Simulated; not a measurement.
# F8Co2Cs2, a composed functional: a self-consistent calculation at fixed positions

Program: an electronic-structure code (development build), plane waves with its own PAW datasets. The cell is a known structure type with other elements put in, at an estimated volume. It was generated, and needn't be a real material.

## Input

Lengths are in Å, energies in eV and positions fractional. Keys for the starting density, mixing and convergence are left out.

```yaml
crystal:
  lattice:
    - [-6.13969, 0.0, 0.0]
    - [0.0, 0.0, 4.417253]
    - [0.0, 7.673695, 2.208627]
  atoms:
    - { symbol: F, position: [0.6793, 0.5282, 0.9436] }
    - { symbol: F, position: [0.1793, 0.4718, 0.0564] }
    - { symbol: Co, position: [0.0, 0.58726, 0.82548] }
    - { symbol: Co, position: [0.5, 0.41274, 0.17452] }
    - { symbol: F, position: [0.9888, 0.0794, 0.8412] }
    - { symbol: F, position: [0.4888, 0.9206, 0.1588] }
    - { symbol: F, position: [0.2729, 0.6664, 0.6672] }
    - { symbol: F, position: [0.7729, 0.3336, 0.3328] }
    - { symbol: F, position: [0.8019, 0.6982, 0.6036] }
    - { symbol: F, position: [0.3019, 0.3018, 0.3964] }
    - { symbol: Cs, position: [0.5395, 0.14784, 0.70432] }
    - { symbol: Cs, position: [0.0395, 0.85216, 0.29568] }
kpoints:
  mp_grid: { grid: [3, 4, 3], shift: [0.0, 0.0, 0.0] }
magnetization:
  spin_polarized: false
scf:
  occupations: { method: fermi_dirac }
  lower_state_search: "off"
hamiltonian:
  pseudopotentials: { kind: paw }
  xc: { exchange: r2scan, correlation: pbe }
basis:
  ecutwfc: 500
```

## Result

- Free energy: -28111.2731 eV per cell, -2342.6061 eV per atom (its zero depends on the PAW datasets)
- Energy extrapolated to zero smearing: -28111.2380 eV per cell
- Valence electrons: 108
- k-points at the start of the run: 14
- Spin: not polarised

Electrons near each atom are the smooth valence density's integral over a sphere (radii in Å: F 0.96, Co 1.39, Cs 1.40). The spheres may overlap, only waves up to 11 Å⁻¹ are summed, and the values aren't ionic charges.

| Atom | Electrons |
|---|---|
| F 1 | 6.68 |
| F 2 | 6.68 |
| Co 3 | 15.84 |
| Co 4 | 15.84 |
| F 5 | 6.65 |
| F 6 | 6.65 |
| F 7 | 6.65 |
| F 8 | 6.65 |
| F 9 | 6.65 |
| F 10 | 6.65 |
| Cs 11 | 6.76 |
| Cs 12 | 6.76 |

Long-wave Fourier components of the smooth valence density, as its integral over the cell times exp(-iG·r), in electrons:

| h k l | d, Å | Re | Im |
|---|---|---|---|
| 0 0 1 | 7.674 | 12.7 | 0.00 |
| 1 0 1 | 4.794 | -3.79 | 24.9 |
| 1 0 -1 | 4.794 | 3.79 | -24.9 |
| 0 1 0 | 4.245 | -29.4 | 0.00 |
| 0 1 1 | 4.245 | -29.4 | 0.00 |
| 0 0 2 | 3.837 | -22.1 | 0.00 |
| 1 1 0 | 3.492 | -0.39 | 15.4 |
| 1 1 1 | 3.492 | 0.39 | -15.4 |
| 1 -1 0 | 3.492 | 0.39 | -15.4 |
| 1 -1 -1 | 3.492 | -0.39 | 15.4 |
| 0 1 2 | 3.343 | 7.16 | 0.00 |
| 0 1 -1 | 3.343 | 7.16 | 0.00 |
| 1 0 2 | 3.254 | -5.79 | 29.2 |
| 1 0 -2 | 3.254 | 5.79 | -29.2 |

This state isn't known to be the ground state.
